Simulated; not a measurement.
# Sr2F2As2, BLYP: a self-consistent calculation at fixed positions

Program: an electronic-structure code (development build), plane waves with its own PAW datasets. The cell is a known structure type with other elements put in, at an estimated volume. It was generated, and needn't be a real material.

## Input

Lengths are in Å, energies in eV and positions fractional. Keys for the starting density, mixing and convergence are left out.

```yaml
crystal:
  lattice:
    - [4.053425, 0.0, 0.0]
    - [0.0, 4.053425, 0.0]
    - [0.0, 0.0, 6.835679]
  atoms:
    - { symbol: Sr, position: [0.25, 0.25, 0.2015] }
    - { symbol: Sr, position: [0.75, 0.75, 0.7985] }
    - { symbol: F, position: [0.75, 0.25, 0.0] }
    - { symbol: F, position: [0.25, 0.75, 0.0] }
    - { symbol: As, position: [0.25, 0.25, 0.6429] }
    - { symbol: As, position: [0.75, 0.75, 0.3571] }
kpoints:
  mp_grid: { grid: [5, 5, 3], shift: [0.5, 0.5, 0.5] }
magnetization:
  spin_polarized: false
scf:
  occupations: { method: fermi_dirac }
  lower_state_search: "off"
hamiltonian:
  pseudopotentials: { kind: paw }
  xc: blyp
basis:
  ecutwfc: 420
```

## Result

- Free energy: -18473.4489 eV per cell, -3078.9081 eV per atom (its zero depends on the PAW datasets)
- Energy extrapolated to zero smearing: -18473.3786 eV per cell
- Valence electrons: 64
- k-points at the start of the run: 12
- Spin: not polarised

Electrons near each atom are the smooth valence density's integral over a sphere (radii in Å: Sr 1.40, F 0.96, As 1.40). The spheres may overlap, only waves up to 11 Å⁻¹ are summed, and the values aren't ionic charges.

| Atom | Electrons |
|---|---|
| Sr 1 | 8.17 |
| Sr 2 | 8.17 |
| F 3 | 6.74 |
| F 4 | 6.74 |
| As 5 | 13.89 |
| As 6 | 13.89 |

Long-wave Fourier components of the smooth valence density, as its integral over the cell times exp(-iG·r), in electrons:

| h k l | d, Å | Re | Im |
|---|---|---|---|
| 0 0 1 | 6.836 | 1.23 | 0.00 |
| 0 1 1 | 3.486 | 6.76 | 0.00 |
| 0 1 -1 | 3.486 | -6.76 | 0.00 |
| 1 0 1 | 3.486 | 6.76 | 0.00 |
| 1 0 -1 | 3.486 | -6.76 | 0.00 |
| 0 0 2 | 3.418 | -1.84 | 0.00 |
| 1 1 0 | 2.866 | -17.5 | 0.00 |
| 1 -1 0 | 2.866 | 17.5 | 0.00 |
| 1 1 1 | 2.643 | 19.3 | 0.00 |
| 1 1 -1 | 2.643 | 19.3 | 0.00 |
| 1 -1 1 | 2.643 | -19.3 | 0.00 |
| 1 -1 -1 | 2.643 | -19.3 | 0.00 |
| 0 1 2 | 2.613 | -22.2 | 0.00 |
| 0 1 -2 | 2.613 | 22.2 | 0.00 |

This state isn't known to be the ground state.
